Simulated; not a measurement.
# Sc10Sn6, r2SCAN: a self-consistent calculation at fixed positions

Program: an electronic-structure code (development build), plane waves with its own PAW datasets. The cell matches entry 8104090 of the Crystallography Open Database, at 1.030 times its volume per atom.

## Input

Lengths are in Å, energies in eV and positions fractional. Keys for the starting density, mixing and convergence are left out.

```yaml
crystal:
  lattice:
    - [8.433513, 0.0, 0.0]
    - [-4.216757, 7.303638, 0.0]
    - [0.0, 0.0, 6.115807]
  atoms:
    - { symbol: Sc, position: [0.2376, 0.0, 0.25] }
    - { symbol: Sc, position: [0.2376, 0.2376, 0.75] }
    - { symbol: Sc, position: [0.0, 0.2376, 0.25] }
    - { symbol: Sc, position: [0.7624, 0.0, 0.75] }
    - { symbol: Sc, position: [0.7624, 0.7624, 0.25] }
    - { symbol: Sc, position: [0.0, 0.7624, 0.75] }
    - { symbol: Sc, position: [0.33333, 0.66667, 0.0] }
    - { symbol: Sc, position: [0.66666, 0.33333, 0.5] }
    - { symbol: Sc, position: [0.66667, 0.33333, 0.0] }
    - { symbol: Sc, position: [0.33334, 0.66667, 0.5] }
    - { symbol: Sn, position: [0.60493, 0.0, 0.25] }
    - { symbol: Sn, position: [0.60493, 0.60493, 0.75] }
    - { symbol: Sn, position: [0.0, 0.60493, 0.25] }
    - { symbol: Sn, position: [0.39507, 0.0, 0.75] }
    - { symbol: Sn, position: [0.39507, 0.39507, 0.25] }
    - { symbol: Sn, position: [0.0, 0.39507, 0.75] }
kpoints:
  mp_grid: { grid: [3, 3, 3], shift: [0.0, 0.0, 0.0] }
magnetization:
  spin_polarized: false
scf:
  occupations: { method: gaussian, width: 0.0373 }
  lower_state_search: "off"
hamiltonian:
  pseudopotentials: { kind: paw }
  xc: r2scan
basis:
  ecutwfc: 500
```

## Result

- Free energy: -57650.0024 eV per cell, -3603.1251 eV per atom (its zero depends on the PAW datasets)
- Energy extrapolated to zero smearing: -57649.9994 eV per cell
- Valence electrons: 194
- k-points at the start of the run: 6
- Spin: not polarised

Electrons near each atom are the smooth valence density's integral over a sphere (radii in Å: Sc 1.40, Sn 1.40). The spheres may overlap, only waves up to 11 Å⁻¹ are summed, and the values aren't ionic charges.

| Atom | Electrons |
|---|---|
| Sc 1 | 9.36 |
| Sc 2 | 9.36 |
| Sc 3 | 9.36 |
| Sc 4 | 9.36 |
| Sc 5 | 9.36 |
| Sc 6 | 9.36 |
| Sc 7 | 9.51 |
| Sc 8 | 9.51 |
| Sc 9 | 9.51 |
| Sc 10 | 9.51 |
| Sn 11 | 12.49 |
| Sn 12 | 12.49 |
| Sn 13 | 12.49 |
| Sn 14 | 12.49 |
| Sn 15 | 12.49 |
| Sn 16 | 12.49 |

Long-wave Fourier components of the smooth valence density, as its integral over the cell times exp(-iG·r), in electrons:

| h k l | d, Å | Re | Im |
|---|---|---|---|
| 0 1 0 | 7.304 | -11.6 | 0.00 |
| 1 0 0 | 7.304 | -11.6 | 0.00 |
| 1 -1 0 | 7.304 | -11.6 | 0.00 |
| 1 1 0 | 4.217 | -8.91 | 0.00 |
| 1 -2 0 | 4.217 | -8.91 | 0.00 |
| 2 -1 0 | 4.217 | -8.91 | 0.00 |
| 0 2 0 | 3.652 | -0.16 | 0.00 |
| 2 0 0 | 3.652 | -0.16 | 0.00 |
| 2 -2 0 | 3.652 | -0.16 | 0.00 |
| 1 1 1 | 3.472 | 14.7 | 0.00 |
| 1 1 -1 | 3.472 | -14.7 | 0.00 |
| 1 -2 1 | 3.472 | 14.7 | 0.00 |
| 1 -2 -1 | 3.472 | -14.7 | 0.00 |
| 2 -1 1 | 3.472 | -14.7 | 0.00 |

This state isn't known to be the ground state.
